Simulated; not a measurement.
# Cl2Tl5S4P, a composed functional: a self-consistent calculation at fixed positions

Program: an electronic-structure code (development build), plane waves with its own PAW datasets. The cell is a known structure type with other elements put in, at an estimated volume. It was generated, and needn't be a real material.

## Input

Lengths are in Å, energies in eV and positions fractional. Keys for the starting density, mixing and convergence are left out.

```yaml
crystal:
  lattice:
    - [-7.954075, 0.0, 0.0]
    - [0.0, 0.0, 6.718397]
    - [0.0, 5.981392, 3.359199]
  atoms:
    - { symbol: Cl, position: [0.5, 0.29, 0.6536] }
    - { symbol: Cl, position: [0.5, 0.9436, 0.3464] }
    - { symbol: Tl, position: [0.7792, 0.68167, 0.38202] }
    - { symbol: Tl, position: [0.2208, 0.06369, 0.61798] }
    - { symbol: Tl, position: [0.2208, 0.68167, 0.38202] }
    - { symbol: Tl, position: [0.7792, 0.06369, 0.61798] }
    - { symbol: S, position: [0.0, 0.11184, 0.29612] }
    - { symbol: S, position: [0.0, 0.40796, 0.70388] }
    - { symbol: Tl, position: [0.5, 0.40207, 0.0] }
    - { symbol: S, position: [0.7723, 0.6499, 0.0] }
    - { symbol: S, position: [0.2277, 0.6499, 0.0] }
    - { symbol: P, position: [0.0, 0.4602, 0.0] }
kpoints:
  mp_grid: { grid: [3, 3, 3], shift: [0.5, 0.0, 0.5] }
magnetization:
  spin_polarized: false
scf:
  occupations: { method: fermi_dirac }
  lower_state_search: "off"
hamiltonian:
  pseudopotentials: { kind: paw }
  xc:
    exchange: { pbe: { weight: 1.0, kappa: 1.299, mu: 0.1338 } }
    correlation: { pbe: { weight: 1.0, beta: 0.0564 } }
basis:
  ecutwfc: 420
```

## Result

- Free energy: -62966.0511 eV per cell, -5247.1709 eV per atom (its zero depends on the PAW datasets)
- Energy extrapolated to zero smearing: -62965.9799 eV per cell
- Valence electrons: 108
- k-points at the start of the run: 8
- Spin: not polarised

Electrons near each atom are the smooth valence density's integral over a sphere (radii in Å: Cl 1.28, Tl 1.40, S 1.32, P 1.39). The spheres may overlap, only waves up to 11 Å⁻¹ are summed, and the values aren't ionic charges.

| Atom | Electrons |
|---|---|
| Cl 1 | 6.20 |
| Cl 2 | 6.20 |
| Tl 3 | 11.28 |
| Tl 4 | 11.28 |
| Tl 5 | 11.28 |
| Tl 6 | 11.28 |
| S 7 | 5.31 |
| S 8 | 5.31 |
| Tl 9 | 11.28 |
| S 10 | 5.34 |
| S 11 | 5.34 |
| P 12 | 4.74 |

Long-wave Fourier components of the smooth valence density, as its integral over the cell times exp(-iG·r), in electrons:

| h k l | d, Å | Re | Im |
|---|---|---|---|
| 1 0 0 | 7.954 | 0.52 | 0.00 |
| 0 0 1 | 5.981 | -17.1 | 0.00 |
| 0 1 0 | 5.858 | -3.46 | 2.32 |
| 0 1 1 | 5.858 | -3.46 | 2.32 |
| 1 0 1 | 4.780 | -7.04 | 0.00 |
| 1 0 -1 | 4.780 | -7.04 | 0.00 |
| 1 1 0 | 4.717 | 2.06 | 5.88 |
| 1 -1 0 | 4.717 | 2.06 | -5.88 |
| 1 1 1 | 4.717 | 2.06 | 5.88 |
| 1 -1 -1 | 4.717 | 2.06 | -5.88 |
| 2 0 0 | 3.977 | -11.8 | 0.00 |
| 0 1 2 | 3.429 | -37.6 | -8.60 |
| 0 1 -1 | 3.429 | -37.6 | -8.60 |
| 0 2 1 | 3.359 | -3.70 | 26.0 |

This state isn't known to be the ground state.
